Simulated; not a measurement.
# FeSnAg2S4, r2SCAN +U: a self-consistent calculation at fixed positions

Program: an electronic-structure code (development build), plane waves with its own PAW datasets. The cell is strained, with displaced atoms. It was generated, and needn't be a real material.

## Input

Lengths are in Å, energies in eV and positions fractional. Keys for the starting density, mixing and convergence are left out.

```yaml
crystal:
  lattice:
    - [0.000105, 5.817444, -0.002717]
    - [5.822477, 0.000105, -0.001354]
    - [2.912584, 2.911368, -5.562065]
  atoms:
    - { symbol: Fe, position: [0.994888, 0.993498, 0.001987] }
    - { symbol: Sn, position: [0.496022, 0.489227, 0.004414] }
    - { symbol: Ag, position: [0.261424, 0.747155, 0.491132] }
    - { symbol: Ag, position: [0.734214, 0.248118, 0.499657] }
    - { symbol: S, position: [0.375279, 0.37554, 0.737383] }
    - { symbol: S, position: [0.606328, 0.103457, 0.273584] }
    - { symbol: S, position: [0.888197, 0.908529, 0.728114] }
    - { symbol: S, position: [0.126863, 0.629529, 0.261157] }
kpoints:
  mp_grid: { grid: [4, 4, 3], shift: [0.5, 0.5, 0.0] }
magnetization:
  spin_polarized: true
scf:
  occupations: { method: fermi_dirac, width: 0.1122 }
hamiltonian:
  pseudopotentials: { kind: paw }
  xc: r2scan
  hubbard:
    projectors: all-electron-ortho-atomic
    sites: [{ species: Fe, l: d, u_eff: 5.45 }]
basis:
  ecutwfc: 500
```

## Result

- Free energy: -29356.6001 eV per cell, -3669.5750 eV per atom (its zero depends on the PAW datasets)
- Energy extrapolated to zero smearing: -29356.5926 eV per cell
- Valence electrons: 92
- k-points at the start of the run: 24
- Spin: collinear
- Total spin moment of the cell: about 4.0 μB

Electrons near each atom are the smooth valence density's integral over a sphere (radii in Å: Fe 1.40, Sn 1.40, Ag 1.40, S 1.32). The spheres may overlap, only waves up to 11 Å⁻¹ are summed, and the values aren't ionic charges. The spin moments are the program's own, from other spheres that don't overlap.

| Atom | Electrons | Spin moment, μB |
|---|---|---|
| Fe 1 | 14.90 | 3.65 |
| Sn 2 | 12.08 | 0.00 |
| Ag 3 | 18.29 | 0.01 |
| Ag 4 | 18.24 | 0.01 |
| S 5 | 5.42 | 0.01 |
| S 6 | 5.45 | 0.01 |
| S 7 | 5.35 | 0.01 |
| S 8 | 5.40 | 0.01 |

Eigenvalues of the Hubbard occupation matrices (spin up; spin down):

- Fe 1 3d: 0.99 1.00 1.00 1.00 1.00; 0.03 0.04 0.06 0.08 0.98

Long-wave Fourier components of the smooth valence density, as its integral over the cell times exp(-iG·r), in electrons:

| h k l | d, Å | Re | Im |
|---|---|---|---|
| 0 0 1 | 5.560 | -9.78 | -1.43 |
| 0 1 1 | 5.159 | 4.43 | 0.21 |
| 0 1 0 | 5.157 | 3.74 | -0.36 |
| 1 0 1 | 5.157 | 4.54 | 0.64 |
| 1 0 0 | 5.153 | -0.19 | -0.58 |
| 1 1 1 | 4.115 | -7.29 | 0.00 |
| 1 -1 0 | 4.115 | -7.28 | 0.00 |
| 1 1 2 | 3.309 | 47.1 | -9.00 |
| 1 -1 1 | 3.308 | 47.0 | 12.1 |
| 1 -1 -1 | 3.307 | 47.7 | -13.1 |
| 1 1 0 | 3.306 | 47.6 | 14.5 |
| 0 1 2 | 3.127 | 1.49 | 0.11 |
| 1 0 2 | 3.127 | 2.40 | 0.19 |
| 0 1 -1 | 3.126 | 1.42 | -0.19 |

This state isn't known to be the ground state.
